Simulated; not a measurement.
# F8Li2Re2P2, PBEsol: a self-consistent calculation at fixed positions

Program: an electronic-structure code (development build), plane waves with its own PAW datasets. The cell is a known structure type with other elements put in, then strained and with its atoms displaced. It was generated, and needn't be a real material.

## Input

Lengths are in Å, energies in eV and positions fractional. Keys for the starting density, mixing and convergence are left out.

```yaml
crystal:
  lattice:
    - [2.944264, 4.358007, 0.020765]
    - [2.928733, -4.347618, -0.001075]
    - [-0.021955, -0.01629, -6.461869]
  atoms:
    - { symbol: F, position: [0.695933, 0.753492, 0.77883] }
    - { symbol: F, position: [0.304728, 0.211508, 0.285375] }
    - { symbol: F, position: [0.74107, 0.701199, 0.223029] }
    - { symbol: F, position: [0.267525, 0.354862, 0.750557] }
    - { symbol: Li, position: [0.656112, 0.342218, 0.750883] }
    - { symbol: Li, position: [0.339452, 0.669491, 0.226798] }
    - { symbol: Re, position: [0.004871, 0.973355, 0.034395] }
    - { symbol: Re, position: [0.953813, 0.942695, 0.53297] }
    - { symbol: P, position: [0.359966, 0.621982, 0.746674] }
    - { symbol: P, position: [0.668005, 0.329085, 0.247975] }
    - { symbol: F, position: [0.186325, 0.77009, 0.962005] }
    - { symbol: F, position: [0.738936, 0.255679, 0.474883] }
    - { symbol: F, position: [0.7309, 0.29694, 0.004837] }
    - { symbol: F, position: [0.261301, 0.786172, 0.554477] }
kpoints:
  mp_grid: { grid: [4, 4, 3], shift: [0.0, 0.5, 0.5] }
magnetization:
  spin_polarized: false
scf:
  occupations: { method: fermi_dirac }
  lower_state_search: "off"
hamiltonian:
  pseudopotentials: { kind: paw }
  xc: pbesol
basis:
  ecutwfc: 420
```

## Result

- Free energy: -29739.1962 eV per cell, -2124.2283 eV per atom (its zero depends on the PAW datasets)
- Energy extrapolated to zero smearing: -29739.0352 eV per cell
- Valence electrons: 102
- k-points at the start of the run: 24
- Spin: not polarised

Electrons near each atom are the smooth valence density's integral over a sphere (radii in Å: F 0.96, Li 1.40, Re 1.40, P 1.39). The spheres may overlap, only waves up to 11 Å⁻¹ are summed, and the values aren't ionic charges.

| Atom | Electrons |
|---|---|
| F 1 | 6.86 |
| F 2 | 6.72 |
| F 3 | 6.79 |
| F 4 | 7.08 |
| Li 5 | 3.81 |
| Li 6 | 2.77 |
| Re 7 | 14.17 |
| Re 8 | 13.53 |
| P 9 | 9.47 |
| P 10 | 7.24 |
| F 11 | 6.93 |
| F 12 | 6.85 |
| F 13 | 6.85 |
| F 14 | 6.80 |

Long-wave Fourier components of the smooth valence density, as its integral over the cell times exp(-iG·r), in electrons:

| h k l | d, Å | Re | Im |
|---|---|---|---|
| 0 0 1 | 6.462 | 1.45 | 2.45 |
| 1 0 0 | 4.877 | 12.5 | 3.89 |
| 0 1 0 | 4.861 | 12.5 | 6.88 |
| 1 -1 0 | 4.353 | 17.1 | -9.20 |
| 1 0 -1 | 3.908 | -2.61 | 0.40 |
| 0 1 -1 | 3.890 | 4.27 | 5.26 |
| 0 1 1 | 3.879 | -8.78 | -1.36 |
| 1 0 1 | 3.877 | 7.77 | -0.38 |
| 1 -1 -1 | 3.619 | 10.9 | -2.96 |
| 1 -1 1 | 3.602 | -8.28 | -4.67 |
| 0 0 2 | 3.231 | 7.96 | -4.93 |
| 1 1 0 | 2.936 | 23.0 | 5.72 |
| 1 0 -2 | 2.704 | 20.6 | 9.26 |
| 0 1 -2 | 2.694 | 13.0 | 6.53 |

This state isn't known to be the ground state.
